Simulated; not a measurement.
# Ge2Zr2Se2, PBE: a self-consistent calculation at fixed positions

Program: an electronic-structure code (development build), plane waves with its own PAW datasets. The cell is strained, with displaced atoms. It was generated, and needn't be a real material.

## Input

Lengths are in Å, energies in eV and positions fractional. Keys for the starting density, mixing and convergence are left out.

```yaml
crystal:
  lattice:
    - [3.582761, -0.006148, 0.004215]
    - [-0.006148, 3.616196, -0.022371]
    - [0.009413, -0.049956, 8.18108]
  atoms:
    - { symbol: Ge, position: [0.018392, 0.000279, 0.999772] }
    - { symbol: Ge, position: [0.522137, 0.523866, 0.009491] }
    - { symbol: Zr, position: [0.964118, 0.509675, 0.262133] }
    - { symbol: Zr, position: [0.453762, 0.002208, 0.729851] }
    - { symbol: Se, position: [0.990973, 0.520288, 0.61136] }
    - { symbol: Se, position: [0.523067, 0.988318, 0.38617] }
kpoints:
  mp_grid: { grid: [5, 5, 3], shift: [0.5, 0.0, 0.5] }
magnetization:
  spin_polarized: false
scf:
  occupations: { method: gaussian, width: 0.0111 }
  lower_state_search: "off"
hamiltonian:
  pseudopotentials: { kind: paw }
  xc: pbe
basis:
  ecutwfc: 420
```

## Result

- Free energy: -27901.1215 eV per cell, -4650.1869 eV per atom (its zero depends on the PAW datasets)
- Energy extrapolated to zero smearing: -27901.1214 eV per cell
- Valence electrons: 84
- k-points at the start of the run: 38
- Spin: not polarised

Electrons near each atom are the smooth valence density's integral over a sphere (radii in Å: Ge 1.40, Zr 1.40, Se 1.40). The spheres may overlap, only waves up to 11 Å⁻¹ are summed, and the values aren't ionic charges.

| Atom | Electrons |
|---|---|
| Ge 1 | 13.34 |
| Ge 2 | 13.34 |
| Zr 3 | 10.21 |
| Zr 4 | 10.16 |
| Se 5 | 15.29 |
| Se 6 | 15.29 |

Long-wave Fourier components of the smooth valence density, as its integral over the cell times exp(-iG·r), in electrons:

| h k l | d, Å | Re | Im |
|---|---|---|---|
| 0 0 1 | 8.181 | 1.29 | -1.01 |
| 0 0 2 | 4.090 | 10.8 | -2.02 |
| 0 1 0 | 3.616 | 0.18 | 4.36 |
| 1 0 0 | 3.583 | 0.28 | 2.23 |
| 0 1 -1 | 3.322 | -0.33 | 0.92 |
| 0 1 1 | 3.292 | 0.05 | -1.55 |
| 1 0 1 | 3.285 | 4.30 | 1.54 |
| 1 0 -1 | 3.279 | -3.95 | -4.34 |
| 0 0 3 | 2.727 | 31.8 | -1.10 |
| 0 1 -2 | 2.726 | -0.66 | -17.7 |
| 1 0 2 | 2.698 | -1.06 | -16.1 |
| 0 1 2 | 2.693 | 0.60 | 20.4 |
| 1 0 -2 | 2.692 | 1.50 | 17.6 |
| 1 -1 0 | 2.549 | -10.7 | -3.39 |

This state isn't known to be the ground state.
